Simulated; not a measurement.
# Cr6Ga2, r2SCAN: a self-consistent calculation at fixed positions

Program: an electronic-structure code (development build), plane waves with its own PAW datasets. The cell is strained, with displaced atoms. It was generated, and needn't be a real material.

## Input

Lengths are in Å, energies in eV and positions fractional. Keys for the starting density, mixing and convergence are left out.

```yaml
crystal:
  lattice:
    - [4.728759, 0.039796, 0.000418]
    - [0.039796, 4.812526, 0.018152]
    - [0.000418, 0.018152, 4.664296]
  atoms:
    - { symbol: Cr, position: [0.198977, 0.028623, 0.456213] }
    - { symbol: Cr, position: [0.472808, 0.747532, 0.02212] }
    - { symbol: Cr, position: [0.754339, 0.005471, 0.534416] }
    - { symbol: Cr, position: [0.550074, 0.221829, 0.03213] }
    - { symbol: Cr, position: [0.00407, 0.48347, 0.780364] }
    - { symbol: Cr, position: [0.989038, 0.455589, 0.227673] }
    - { symbol: Ga, position: [0.997653, 0.018264, 0.983477] }
    - { symbol: Ga, position: [0.445769, 0.472563, 0.47287] }
kpoints:
  mp_grid: { grid: [4, 4, 4], shift: [0.0, 0.0, 0.5] }
magnetization:
  spin_polarized: false
scf:
  occupations: { method: fermi_dirac }
  lower_state_search: "off"
hamiltonian:
  pseudopotentials: { kind: paw }
  xc: r2scan
basis:
  ecutwfc: 500
```

## Result

- Free energy: -27872.8199 eV per cell, -3484.1025 eV per atom (its zero depends on the PAW datasets)
- Energy extrapolated to zero smearing: -27872.7142 eV per cell
- Valence electrons: 110
- k-points at the start of the run: 32
- Spin: not polarised

Electrons near each atom are the smooth valence density's integral over a sphere (radii in Å: Cr 1.40, Ga 1.40). The spheres may overlap, only waves up to 11 Å⁻¹ are summed, and the values aren't ionic charges.

| Atom | Electrons |
|---|---|
| Cr 1 | 13.84 |
| Cr 2 | 13.50 |
| Cr 3 | 13.68 |
| Cr 4 | 13.74 |
| Cr 5 | 13.78 |
| Cr 6 | 13.92 |
| Ga 7 | 12.84 |
| Ga 8 | 12.55 |

Long-wave Fourier components of the smooth valence density, as its integral over the cell times exp(-iG·r), in electrons:

| h k l | d, Å | Re | Im |
|---|---|---|---|
| 0 1 0 | 4.812 | 2.34 | -10.0 |
| 1 0 0 | 4.728 | 5.40 | -0.78 |
| 0 0 1 | 4.664 | 4.35 | -5.49 |
| 1 1 0 | 3.401 | 3.85 | -0.32 |
| 0 1 1 | 3.362 | -5.09 | 3.80 |
| 1 -1 0 | 3.345 | -2.28 | 8.65 |
| 0 1 -1 | 3.336 | 0.78 | 0.80 |
| 1 0 1 | 3.321 | -4.63 | 9.10 |
| 1 0 -1 | 3.320 | 3.38 | -0.87 |
| 1 1 1 | 2.755 | -5.96 | -7.35 |
| 1 1 -1 | 2.741 | 4.50 | -4.35 |
| 1 -1 -1 | 2.725 | -8.78 | 0.71 |
| 1 -1 1 | 2.711 | -15.7 | -0.75 |
| 0 2 0 | 2.406 | 29.6 | 0.39 |

This state isn't known to be the ground state.
